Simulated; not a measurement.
# La4Pb2Zn10, a composed functional: a self-consistent calculation at fixed positions

Program: an electronic-structure code (development build), plane waves with its own PAW datasets. The cell is strained, with displaced atoms. It was generated, and needn't be a real material.

## Input

Lengths are in Å, energies in eV and positions fractional. Keys for the starting density, mixing and convergence are left out.

```yaml
crystal:
  lattice:
    - [4.409641, 0.009503, -0.019138]
    - [2.187257, -8.179418, 0.076204]
    - [0.038537, 0.09345, -9.07077]
  atoms:
    - { symbol: La, position: [0.778935, 0.401766, 0.740807] }
    - { symbol: La, position: [0.174404, 0.627182, 0.258371] }
    - { symbol: La, position: [0.046015, 0.017624, 0.996146] }
    - { symbol: La, position: [0.017214, 0.014527, 0.519216] }
    - { symbol: Pb, position: [0.382869, 0.086096, 0.744638] }
    - { symbol: Pb, position: [0.584032, 0.877503, 0.2238] }
    - { symbol: Zn, position: [0.199252, 0.592977, 0.897492] }
    - { symbol: Zn, position: [0.8302, 0.365492, 0.414196] }
    - { symbol: Zn, position: [0.867603, 0.337497, 0.108854] }
    - { symbol: Zn, position: [0.208573, 0.625704, 0.576345] }
    - { symbol: Zn, position: [0.317394, 0.30209, 0.967515] }
    - { symbol: Zn, position: [0.627862, 0.72483, 0.512669] }
    - { symbol: Zn, position: [0.634913, 0.685933, 0.999312] }
    - { symbol: Zn, position: [0.30988, 0.378271, 0.50747] }
    - { symbol: Zn, position: [0.574832, 0.825082, 0.732876] }
    - { symbol: Zn, position: [0.397204, 0.204399, 0.238845] }
kpoints:
  mp_grid: { grid: [4, 3, 2], shift: [0.0, 0.0, 0.0] }
magnetization:
  spin_polarized: false
scf:
  occupations: { method: fermi_dirac, width: 0.0199 }
  lower_state_search: "off"
hamiltonian:
  pseudopotentials: { kind: paw }
  xc: { exchange: slater, correlation: pbe }
basis:
  ecutwfc: 420
```

## Result

- Free energy: -79189.4898 eV per cell, -4949.3431 eV per atom (its zero depends on the PAW datasets)
- Energy extrapolated to zero smearing: -79189.4820 eV per cell
- Valence electrons: 192
- k-points at the start of the run: 14
- Spin: not polarised

Electrons near each atom are the smooth valence density's integral over a sphere (radii in Å: La 1.40, Pb 1.40, Zn 1.40). The spheres may overlap, only waves up to 11 Å⁻¹ are summed, and the values aren't ionic charges.

| Atom | Electrons |
|---|---|
| La 1 | 8.27 |
| La 2 | 8.27 |
| La 3 | 8.29 |
| La 4 | 8.28 |
| Pb 5 | 12.63 |
| Pb 6 | 12.36 |
| Zn 7 | 11.35 |
| Zn 8 | 11.41 |
| Zn 9 | 11.36 |
| Zn 10 | 11.71 |
| Zn 11 | 11.54 |
| Zn 12 | 11.67 |
| Zn 13 | 11.41 |
| Zn 14 | 11.73 |
| Zn 15 | 11.88 |
| Zn 16 | 11.23 |

Long-wave Fourier components of the smooth valence density, as its integral over the cell times exp(-iG·r), in electrons:

| h k l | d, Å | Re | Im |
|---|---|---|---|
| 0 0 1 | 9.069 | -1.87 | 4.41 |
| 0 1 0 | 8.183 | -16.1 | 0.12 |
| 0 1 -1 | 6.139 | 15.2 | -6.82 |
| 0 1 1 | 6.014 | -5.90 | -5.10 |
| 0 0 2 | 4.535 | 14.6 | -7.03 |
| 1 0 0 | 4.262 | -20.2 | -11.8 |
| 1 1 0 | 4.253 | -26.1 | -9.45 |
| 0 2 0 | 4.091 | -20.5 | 6.24 |
| 0 1 -2 | 4.002 | -31.1 | 9.33 |
| 0 1 2 | 3.932 | -21.8 | -7.40 |
| 1 0 1 | 3.878 | 10.6 | -6.66 |
| 1 1 1 | 3.855 | -5.11 | -3.73 |
| 1 1 -1 | 3.847 | -6.77 | -2.69 |
| 1 0 -1 | 3.837 | -10.3 | 4.48 |

This state isn't known to be the ground state.
